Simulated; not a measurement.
# RuNaO2, B3LYP: a self-consistent calculation at fixed positions

Program: an electronic-structure code (development build), plane waves with its own PAW datasets. The cell is strained, with displaced atoms. It was generated, and needn't be a real material.

## Input

Lengths are in Å, energies in eV and positions fractional. Keys for the starting density, mixing and convergence are left out.

```yaml
crystal:
  lattice:
    - [1.521205, 2.631895, 0.005823]
    - [-1.529229, 2.636528, 0.002758]
    - [0.008258, -1.747114, 5.515421]
  atoms:
    - { symbol: Ru, position: [0.60924, 0.427834, 0.531128], spin: 2.0 }
    - { symbol: Na, position: [0.969491, 0.068116, 0.964796], spin: 0.0 }
    - { symbol: O, position: [0.32939, 0.240924, 0.722273], spin: 0.0 }
    - { symbol: O, position: [0.775207, 0.84118, 0.276272], spin: 0.0 }
kpoints:
  mp_grid: { grid: [7, 7, 3], shift: [0, 0, 0] }
magnetization:
  spin_polarized: true
scf:
  occupations: { method: fermi_dirac, width: 0.0297 }
hamiltonian:
  pseudopotentials: { kind: paw }
  xc: b3lyp
basis:
  ecutwfc: 420
```

## Result

- Free energy: -8517.3156 eV per cell, -2129.3289 eV per atom (its zero depends on the PAW datasets)
- Energy extrapolated to zero smearing: -8517.3156 eV per cell
- Valence electrons: 37
- k-points at the start of the run: 74
- Spin: collinear
- Total spin moment of the cell: about 1.0 μB

Electrons near each atom are the smooth valence density's integral over a sphere (radii in Å: Ru 1.40, Na 1.40, O 0.95). The spheres may overlap, only waves up to 11 Å⁻¹ are summed, and the values aren't ionic charges. The spin moments are the program's own, from other spheres that don't overlap.

| Atom | Electrons | Spin moment, μB |
|---|---|---|
| Ru 1 | 15.45 | 0.57 |
| Na 2 | 8.72 | 0.00 |
| O 3 | 5.83 | 0.06 |
| O 4 | 5.66 | 0.10 |

Long-wave Fourier components of the smooth valence density, as the integral over the cell of the density times exp(-iG·r), in electrons:

| h k l | d, Å | Re | Im |
|---|---|---|---|
| 0 0 1 | 5.518 | -7.25 | 4.29 |
| 0 0 2 | 2.759 | 5.90 | -0.76 |
| 0 1 0 | 2.610 | 0.67 | -6.91 |
| 1 0 0 | 2.605 | -1.56 | 6.86 |
| 1 1 -1 | 2.600 | -2.51 | -2.54 |
| 0 1 -1 | 2.518 | 3.72 | 3.17 |
| 1 1 0 | 2.513 | 7.33 | 1.04 |
| 1 0 -1 | 2.510 | 6.22 | -1.54 |
| 0 1 1 | 2.228 | 18.3 | -1.02 |
| 1 0 1 | 2.227 | 16.1 | -5.16 |
| 1 1 -2 | 2.219 | 16.8 | -6.30 |
| 0 1 -2 | 2.066 | -0.47 | -8.85 |
| 1 1 1 | 2.065 | 1.39 | 1.40 |
| 1 0 -2 | 2.059 | 2.25 | -0.51 |

This state isn't known to be the ground state.
